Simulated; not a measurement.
# La, PBE: a self-consistent calculation at fixed positions

Program: an electronic-structure code (development build), plane waves with its own PAW datasets. The cell is a known structure type with other elements put in, then strained and with its atoms displaced. It was generated, and needn't be a real material.

## Input

Lengths are in Å, energies in eV and positions fractional. Keys for the starting density, mixing and convergence are left out.

```yaml
crystal:
  lattice:
    - [-2.181897, 2.178227, 2.259765]
    - [2.279273, -2.152744, 2.331657]
    - [2.143652, 2.114498, -2.234281]
  atoms:
    - { symbol: La, position: [0.015046, 0.99883, 0.989839] }
kpoints:
  mp_grid: { grid: [6, 6, 6], shift: [0.5, 0.5, 0.5] }
magnetization:
  spin_polarized: false
scf:
  occupations: { method: fermi_dirac, width: 0.028 }
  lower_state_search: "off"
hamiltonian:
  pseudopotentials: { kind: paw }
  xc: pbe
basis:
  ecutwfc: 420
```

## Result

- Free energy: -6249.9287 eV per cell, -6249.9287 eV per atom (its zero depends on the PAW datasets)
- Energy extrapolated to zero smearing: -6249.9253 eV per cell
- Valence electrons: 11
- k-points at the start of the run: 108
- Spin: not polarised

Electrons near each atom are the smooth valence density's integral over a sphere (radii in Å: La 1.40). The spheres may overlap, only waves up to 11 Å⁻¹ are summed, and the values aren't ionic charges.

| Atom | Electrons |
|---|---|
| La 1 | 8.17 |

Long-wave Fourier components of the smooth valence density, as its integral over the cell times exp(-iG·r), in electrons:

| h k l | d, Å | Re | Im |
|---|---|---|---|
| 0 1 0 | 3.254 | 4.47 | 0.03 |
| 1 0 0 | 3.153 | 4.24 | -0.40 |
| 1 0 -1 | 3.116 | 4.12 | -0.66 |
| 0 1 -1 | 3.116 | 4.17 | -0.24 |
| 1 -1 0 | 3.107 | 4.13 | -0.42 |
| 0 0 1 | 3.052 | 4.03 | 0.26 |
| 1 1 -1 | 2.294 | 2.27 | -0.35 |
| 1 -1 -1 | 2.210 | 2.07 | -0.35 |
| 1 -1 1 | 2.146 | 1.93 | -0.07 |
| 1 1 0 | 1.869 | 1.06 | -0.09 |
| 0 2 -1 | 1.865 | 1.05 | -0.05 |
| 1 -2 0 | 1.840 | 0.96 | -0.11 |
| 2 0 -1 | 1.827 | 0.91 | -0.23 |
| 0 1 1 | 1.824 | 0.92 | 0.07 |

This state isn't known to be the ground state.
